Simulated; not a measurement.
# CuN, B3LYP: a self-consistent calculation at fixed positions

Program: an electronic-structure code (development build), plane waves with its own PAW datasets. The cell is a known structure type with other elements put in, then strained and with its atoms displaced. It was generated, and needn't be a real material.

## Input

Lengths are in Å, energies in eV and positions fractional. Keys for the starting density, mixing and convergence are left out.

```yaml
crystal:
  lattice:
    - [-0.003775, 2.05542, 2.099539]
    - [2.047464, -0.000892, 2.096656]
    - [2.044782, 2.049855, 0.001789]
  atoms:
    - { symbol: Cu, position: [0.999803, 0.980803, 0.010222], spin: 1.0 }
    - { symbol: "N", position: [0.563663, 0.496, 0.466406], spin: 0.0 }
kpoints:
  mp_grid: { grid: [7, 7, 7], shift: [0, 0, 0] }
magnetization:
  spin_polarized: true
scf:
  occupations: { method: fermi_dirac }
hamiltonian:
  pseudopotentials: { kind: paw }
  xc: b3lyp
basis:
  ecutwfc: 420
```

## Result

- Free energy: -7014.7952 eV per cell, -3507.3976 eV per atom (its zero depends on the PAW datasets)
- Energy extrapolated to zero smearing: -7014.7892 eV per cell
- Valence electrons: 24
- k-points at the start of the run: 172
- Spin: collinear
- Total spin moment of the cell: about 0.1 μB

Electrons near each atom are the smooth valence density's integral over a sphere (radii in Å: Cu 1.40, N 1.02). The spheres may overlap, only waves up to 11 Å⁻¹ are summed, and the values aren't ionic charges. The spin moments are the program's own, from other spheres that don't overlap.

| Atom | Electrons | Spin moment, μB |
|---|---|---|
| Cu 1 | 19.29 | 0.04 |
| N 2 | 4.84 | 0.08 |

Long-wave Fourier components of the smooth valence density, as its integral over the cell times exp(-iG·r), in electrons:

| h k l | d, Å | Re | Im |
|---|---|---|---|
| 1 0 0 | 2.390 | 10.4 | 1.07 |
| 0 1 0 | 2.386 | 10.1 | 1.49 |
| 1 1 1 | 2.384 | 10.2 | 1.19 |
| 0 0 1 | 2.381 | 10.2 | -1.40 |
| 1 1 0 | 2.097 | 13.8 | 0.65 |
| 1 0 1 | 2.053 | 13.7 | -1.12 |
| 0 1 1 | 2.048 | 13.6 | 1.14 |
| 2 1 1 | 1.469 | 9.19 | -0.02 |
| 1 0 -1 | 1.466 | 9.13 | 0.00 |
| 0 1 -1 | 1.465 | 9.17 | 1.36 |
| 1 2 1 | 1.465 | 9.18 | 1.35 |
| 1 -1 0 | 1.452 | 9.05 | -1.36 |
| 1 1 2 | 1.448 | 9.15 | -0.01 |
| 2 1 0 | 1.261 | 6.33 | 1.22 |

This state isn't known to be the ground state.
